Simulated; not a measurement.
# Se4TiZr, a composed functional: a self-consistent calculation at fixed positions

Program: an electronic-structure code (development build), plane waves with its own PAW datasets. The cell matches entry 1523424 of the Crystallography Open Database, at 0.980 times its volume per atom.

## Input

Lengths are in Å, energies in eV and positions fractional. Keys for the starting density, mixing and convergence are left out.

```yaml
crystal:
  lattice:
    - [6.058627, 0.0, 0.0]
    - [0.0, 3.644115, 0.0]
    - [0.0, 0.0, 6.157949]
  atoms:
    - { symbol: Se, position: [0.25, 0.0, 0.33] }
    - { symbol: Se, position: [0.75, 0.0, 0.67] }
    - { symbol: Ti, position: [0.0, 0.0, 0.0] }
    - { symbol: Se, position: [0.25, 0.5, 0.83] }
    - { symbol: Se, position: [0.75, 0.5, 0.17] }
    - { symbol: Zr, position: [0.0, 0.5, 0.5] }
kpoints:
  mp_grid: { grid: [2, 4, 2], shift: [0, 0, 0] }
magnetization:
  spin_polarized: false
scf:
  occupations: { method: fermi_dirac }
hamiltonian:
  pseudopotentials: { kind: paw }
  xc:
    exchange: pbe
    correlation: pbe
    exx: { coeff: 0.278, omega: 0.195 }
basis:
  ecutwfc: 420
```

## Result

The hybrid ran on the mesh above. Its free energy and density were then corrected to a 3×5×3 mesh, by adding the change that a PBE run showed between the two meshes.

- Free energy: -28575.9024 eV per cell, -4762.6504 eV per atom (its zero depends on the PAW datasets)
- Valence electrons: 88
- k-points at the start of the run: 12
- Spin: not polarised

Electrons near each atom are the smooth valence density's integral over a sphere (radii in Å: Se 1.40, Ti 1.40, Zr 1.40). The spheres may overlap, only waves up to 11 Å⁻¹ are summed, and the values aren't ionic charges.

| Atom | Electrons |
|---|---|
| Se 1 | 15.24 |
| Se 2 | 15.24 |
| Ti 3 | 10.83 |
| Se 4 | 15.18 |
| Se 5 | 15.18 |
| Zr 6 | 10.20 |

Long-wave Fourier components of the smooth valence density, as its integral over the cell times exp(-iG·r), in electrons:

| h k l | d, Å | Re | Im |
|---|---|---|---|
| 0 0 1 | 6.158 | 0.52 | 0.00 |
| 1 0 0 | 6.059 | 19.9 | 0.00 |
| 1 0 1 | 4.319 | 0.81 | 0.00 |
| 1 0 -1 | 4.319 | 0.88 | 0.00 |
| 0 1 0 | 3.644 | 1.06 | 0.00 |
| 0 1 1 | 3.136 | -8.15 | 0.00 |
| 0 1 -1 | 3.136 | -8.15 | 0.00 |
| 1 1 0 | 3.123 | 1.27 | 0.00 |
| 1 -1 0 | 3.123 | 1.27 | 0.00 |
| 0 0 2 | 3.079 | -10.5 | 0.00 |
| 2 0 0 | 3.029 | -30.8 | 0.00 |
| 1 1 1 | 2.785 | -24.5 | 0.00 |
| 1 1 -1 | 2.785 | 48.3 | 0.00 |
| 1 -1 1 | 2.785 | -24.5 | 0.00 |

This state isn't known to be the ground state.
